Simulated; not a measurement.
# Co4As4, PBE: a self-consistent calculation at fixed positions

Program: an electronic-structure code (development build), plane waves with its own PAW datasets. The cell is a known structure type with other elements put in, then strained and with its atoms displaced. It was generated, and needn't be a real material.

## Input

Lengths are in Å, energies in eV and positions fractional. Keys for the starting density, mixing and convergence are left out.

```yaml
crystal:
  lattice:
    - [5.698701, 0.030226, 0.055706]
    - [0.019254, 3.632897, -0.009978]
    - [0.059473, -0.016722, 6.026593]
  atoms:
    - { symbol: Co, position: [0.050724, 0.264387, 0.216485] }
    - { symbol: Co, position: [0.462595, 0.753085, 0.710885] }
    - { symbol: Co, position: [0.557624, 0.269408, 0.289921] }
    - { symbol: Co, position: [0.960131, 0.76329, 0.785358] }
    - { symbol: As, position: [0.218306, 0.238922, 0.582686] }
    - { symbol: As, position: [0.293244, 0.746541, 0.076417] }
    - { symbol: As, position: [0.693707, 0.23478, 0.9119] }
    - { symbol: As, position: [0.800842, 0.771821, 0.438296] }
kpoints:
  mp_grid: { grid: [3, 5, 3], shift: [0.5, 0.5, 0.0] }
magnetization:
  spin_polarized: false
scf:
  occupations: { method: gaussian, width: 0.1114 }
  lower_state_search: "off"
hamiltonian:
  pseudopotentials: { kind: paw }
  xc: pbe
basis:
  ecutwfc: 420
```

## Result

- Free energy: -39929.6605 eV per cell, -4991.2076 eV per atom (its zero depends on the PAW datasets)
- Energy extrapolated to zero smearing: -39929.6268 eV per cell
- Valence electrons: 128
- k-points at the start of the run: 23
- Spin: not polarised

Electrons near each atom are the smooth valence density's integral over a sphere (radii in Å: Co 1.39, As 1.40). The spheres may overlap, only waves up to 11 Å⁻¹ are summed, and the values aren't ionic charges.

| Atom | Electrons |
|---|---|
| Co 1 | 16.66 |
| Co 2 | 16.84 |
| Co 3 | 16.66 |
| Co 4 | 16.76 |
| As 5 | 14.15 |
| As 6 | 14.14 |
| As 7 | 14.12 |
| As 8 | 14.20 |

Long-wave Fourier components of the smooth valence density, as the integral over the cell of the density times exp(-iG·r), in electrons:

| h k l | d, Å | Re | Im |
|---|---|---|---|
| 0 0 1 | 6.026 | -1.73 | 2.40 |
| 1 0 0 | 5.698 | -1.19 | 0.13 |
| 1 0 1 | 4.181 | -0.01 | -2.85 |
| 1 0 -1 | 4.100 | 1.60 | -0.36 |
| 0 1 0 | 3.633 | 1.65 | 0.10 |
| 0 1 -1 | 3.119 | 29.8 | -4.34 |
| 0 1 1 | 3.103 | -31.7 | 4.45 |
| 1 1 0 | 3.078 | 1.54 | 3.39 |
| 1 -1 0 | 3.048 | 1.35 | 0.16 |
| 0 0 2 | 3.013 | -22.7 | -0.51 |
| 2 0 0 | 2.849 | 8.38 | -3.26 |
| 1 1 1 | 2.748 | 26.5 | -0.99 |
| 1 -1 1 | 2.737 | -28.2 | 2.44 |
| 1 1 -1 | 2.735 | 28.5 | 1.52 |

This state isn't known to be the ground state. Spin polarisation was switched off, and a magnetic state may lie much lower.
